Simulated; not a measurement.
# Ge2Ga2Ni2, ωPBEh: a self-consistent calculation at fixed positions

Program: an electronic-structure code (development build), plane waves with its own PAW datasets. The cell is a known structure type with other elements put in, then strained and with its atoms displaced. It was generated, and needn't be a real material.

## Input

Lengths are in Å, energies in eV and positions fractional. Keys for the starting density, mixing and convergence are left out.

```yaml
crystal:
  lattice:
    - [3.791929, -0.022771, -0.018137]
    - [-0.022771, 3.828499, -0.013706]
    - [-0.029724, -0.022463, 6.215144]
  atoms:
    - { symbol: Ge, position: [0.996057, 0.490477, 0.812865], spin: 0.0 }
    - { symbol: Ge, position: [0.48281, 0.957506, 0.202634], spin: 0.0 }
    - { symbol: Ga, position: [0.004353, 0.461968, 0.314122], spin: 0.0 }
    - { symbol: Ga, position: [0.504495, 0.985975, 0.708748], spin: 0.0 }
    - { symbol: Ni, position: [0.999724, 0.964412, 0.000333], spin: 2.0 }
    - { symbol: Ni, position: [0.475078, 0.502256, 0.994995], spin: -2.0 }
kpoints:
  mp_grid: { grid: [3, 3, 2], shift: [0, 0, 0] }
magnetization:
  spin_polarized: true
scf:
  occupations: { method: fermi_dirac }
hamiltonian:
  pseudopotentials: { kind: paw }
  xc: wpbeh
basis:
  ecutwfc: 420
```

## Result

The hybrid ran on the mesh above. Its free energy and density were then corrected to a 5×5×3 mesh, by adding the change that a PBE run showed between the two meshes.

- Free energy: -27833.9807 eV per cell, -4638.9968 eV per atom (its zero depends on the PAW datasets)
- Valence electrons: 90
- k-points at the start of the run: 10
- Spin: collinear
- Total spin moment of the cell: about -0.6 μB

Electrons near each atom are the smooth valence density's integral over a sphere (radii in Å: Ge 1.40, Ga 1.40, Ni 1.38). The spheres may overlap, only waves up to 11 Å⁻¹ are summed, and the values aren't ionic charges. The spin moments are the program's own, from other spheres that don't overlap.

| Atom | Electrons | Spin moment, μB |
|---|---|---|
| Ge 1 | 13.58 | -0.02 |
| Ge 2 | 13.39 | -0.03 |
| Ga 3 | 11.92 | -0.03 |
| Ga 4 | 12.02 | -0.03 |
| Ni 5 | 18.45 | -0.20 |
| Ni 6 | 18.50 | -0.19 |

Long-wave Fourier components of the smooth valence density, as its integral over the cell times exp(-iG·r), in electrons:

| h k l | d, Å | Re | Im |
|---|---|---|---|
| 0 0 1 | 6.215 | 34.4 | 0.62 |
| 0 1 0 | 3.828 | -0.49 | 4.29 |
| 1 0 0 | 3.792 | 0.24 | -3.23 |
| 0 1 -1 | 3.270 | -0.43 | 6.17 |
| 1 0 -1 | 3.251 | 1.54 | -3.02 |
| 0 1 1 | 3.249 | 0.06 | 3.06 |
| 1 0 1 | 3.223 | -1.86 | -1.79 |
| 0 0 2 | 3.107 | -1.54 | 4.40 |
| 1 -1 0 | 2.710 | -9.26 | 4.36 |
| 1 1 0 | 2.678 | -8.73 | -1.62 |
| 1 -1 -1 | 2.486 | 21.6 | -1.13 |
| 1 -1 1 | 2.483 | 25.6 | -1.20 |
| 1 1 -1 | 2.470 | 27.2 | 4.51 |
| 1 1 1 | 2.449 | 20.1 | 3.65 |

This state isn't known to be the ground state.
